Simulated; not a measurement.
# Rb4Se8Ru2, PBE: a self-consistent calculation at fixed positions

Program: an electronic-structure code (development build), plane waves with its own PAW datasets. The cell is a slab in vacuum. It was generated, and needn't be a real material.

## Input

Lengths are in Å, energies in eV and positions fractional. Keys for the starting density, mixing and convergence are left out.

```yaml
crystal:
  lattice:
    - [8.230295, 0.0, 0.0]
    - [-2.931919, -7.021348, 0.0]
    - [0.0, 0.0, 20.02599]
  atoms:
    - { symbol: Rb, position: [0.613466, 0.494506, 0.102395] }
    - { symbol: Rb, position: [0.160893, 0.764746, 0.221305] }
    - { symbol: Rb, position: [0.987789, 0.181387, 0.042598] }
    - { symbol: Rb, position: [0.779615, 0.06363, 0.281145] }
    - { symbol: Se, position: [0.704242, 0.532991, 0.276885] }
    - { symbol: Se, position: [0.064473, 0.714268, 0.048462] }
    - { symbol: Se, position: [0.205958, 0.287759, 0.216838] }
    - { symbol: Se, position: [0.55409, 0.970594, 0.114725] }
    - { symbol: Se, position: [0.397273, 0.597507, 0.366058] }
    - { symbol: Se, position: [0.085774, 0.462651, 0.376688] }
    - { symbol: Se, position: [0.090022, 0.975386, 0.389974] }
    - { symbol: Se, position: [0.38618, 0.116483, 0.357116] }
    - { symbol: Ru, position: [0.420944, 0.372575, 0.291983] }
    - { symbol: Ru, position: [0.375304, 0.874855, 0.033878] }
kpoints:
  mp_grid: { grid: [3, 3, 1], shift: [0.0, 0.0, 0.0] }
magnetization:
  spin_polarized: false
scf:
  occupations: { method: fermi_dirac }
  lower_state_search: "off"
hamiltonian:
  pseudopotentials: { kind: paw }
  xc: pbe
basis:
  ecutwfc: 420
```

## Result

- Free energy: -68581.7031 eV per cell, -4898.6931 eV per atom (its zero depends on the PAW datasets)
- Energy extrapolated to zero smearing: -68581.4325 eV per cell
- Valence electrons: 196
- k-points at the start of the run: 5
- Spin: not polarised

Electrons near each atom are the smooth valence density's integral over a sphere (radii in Å: Rb 1.40, Se 1.40, Ru 1.40). The spheres may overlap, only waves up to 11 Å⁻¹ are summed, and the values aren't ionic charges.

| Atom | Electrons |
|---|---|
| Rb 1 | 7.44 |
| Rb 2 | 7.45 |
| Rb 3 | 7.42 |
| Rb 4 | 7.44 |
| Se 5 | 15.14 |
| Se 6 | 14.96 |
| Se 7 | 15.15 |
| Se 8 | 15.28 |
| Se 9 | 15.02 |
| Se 10 | 14.81 |
| Se 11 | 14.82 |
| Se 12 | 15.12 |
| Ru 13 | 15.64 |
| Ru 14 | 15.13 |

Long-wave Fourier components of the smooth valence density, as its integral over the cell times exp(-iG·r), in electrons:

| h k l | d, Å | Re | Im |
|---|---|---|---|
| 0 0 1 | 20.026 | 10.2 | -135 |
| 0 0 2 | 10.013 | -21.0 | 25.0 |
| 1 0 0 | 7.595 | -14.0 | -46.4 |
| 1 0 1 | 7.101 | -31.6 | 26.4 |
| 1 0 -1 | 7.101 | 24.3 | -6.50 |
| 0 1 0 | 7.021 | -4.23 | 0.93 |
| 0 0 3 | 6.675 | 65.8 | -35.6 |
| 0 1 1 | 6.626 | 5.58 | 35.3 |
| 0 1 -1 | 6.626 | 30.5 | 7.49 |
| 1 -1 0 | 6.570 | 1.30 | -10.1 |
| 1 -1 1 | 6.242 | -37.4 | -17.3 |
| 1 -1 -1 | 6.242 | -23.5 | 15.8 |
| 1 0 2 | 6.051 | 40.1 | -1.23 |
| 1 0 -2 | 6.051 | -6.15 | -9.36 |

This state isn't known to be the ground state.
